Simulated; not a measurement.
# Ti4Sb4, PBE: a self-consistent calculation at fixed positions

Program: an electronic-structure code (development build), plane waves with its own PAW datasets. The cell is a known structure type with other elements put in, then strained and with its atoms displaced. It was generated, and needn't be a real material.

## Input

Lengths are in Å, energies in eV and positions fractional. Keys for the starting density, mixing and convergence are left out.

```yaml
crystal:
  lattice:
    - [3.977067, 0.01546, 0.045861]
    - [-1.975144, 3.432937, 0.092781]
    - [0.153393, 0.446896, 12.959508]
  atoms:
    - { symbol: Ti, position: [0.338113, 0.696616, 0.128444] }
    - { symbol: Ti, position: [0.613063, 0.353672, 0.626691] }
    - { symbol: Ti, position: [0.320632, 0.594914, 0.383776] }
    - { symbol: Ti, position: [0.721894, 0.374645, 0.868232] }
    - { symbol: Sb, position: [0.013223, 0.993879, 0.999368] }
    - { symbol: Sb, position: [0.035507, 0.073664, 0.509078] }
    - { symbol: Sb, position: [0.652569, 0.339547, 0.261201] }
    - { symbol: Sb, position: [0.360224, 0.649777, 0.750694] }
kpoints:
  mp_grid: { grid: [5, 5, 2], shift: [0.5, 0.0, 0.0] }
magnetization:
  spin_polarized: false
scf:
  occupations: { method: fermi_dirac }
  lower_state_search: "off"
hamiltonian:
  pseudopotentials: { kind: paw }
  xc: pbe
basis:
  ecutwfc: 420
```

## Result

- Free energy: -35937.9638 eV per cell, -4492.2455 eV per atom (its zero depends on the PAW datasets)
- Energy extrapolated to zero smearing: -35937.8303 eV per cell
- Valence electrons: 108
- k-points at the start of the run: 26
- Spin: not polarised

Electrons near each atom are the smooth valence density's integral over a sphere (radii in Å: Ti 1.40, Sb 1.40). The spheres may overlap, only waves up to 11 Å⁻¹ are summed, and the values aren't ionic charges.

| Atom | Electrons |
|---|---|
| Ti 1 | 10.74 |
| Ti 2 | 10.97 |
| Ti 3 | 11.02 |
| Ti 4 | 10.86 |
| Sb 5 | 13.30 |
| Sb 6 | 13.48 |
| Sb 7 | 13.31 |
| Sb 8 | 13.41 |

Long-wave Fourier components of the smooth valence density, as its integral over the cell times exp(-iG·r), in electrons:

| h k l | d, Å | Re | Im |
|---|---|---|---|
| 0 0 1 | 12.935 | -1.82 | 1.64 |
| 0 0 2 | 6.467 | -0.42 | 0.48 |
| 0 0 3 | 4.311 | 0.30 | 0.18 |
| 1 0 0 | 3.451 | -7.71 | -3.50 |
| 0 1 0 | 3.435 | -12.3 | -4.44 |
| 1 -1 0 | 3.432 | 1.92 | 1.18 |
| 1 0 1 | 3.380 | 0.02 | 3.01 |
| 0 1 1 | 3.377 | 5.26 | 6.55 |
| 1 -1 -1 | 3.328 | -6.47 | -5.89 |
| 1 -1 1 | 3.305 | -3.27 | -0.62 |
| 1 0 -1 | 3.290 | 6.96 | 3.21 |
| 0 1 -1 | 3.265 | 2.88 | 9.01 |
| 0 0 4 | 3.234 | 6.93 | -3.44 |
| 0 1 2 | 3.123 | 30.4 | -8.88 |

This state isn't known to be the ground state.
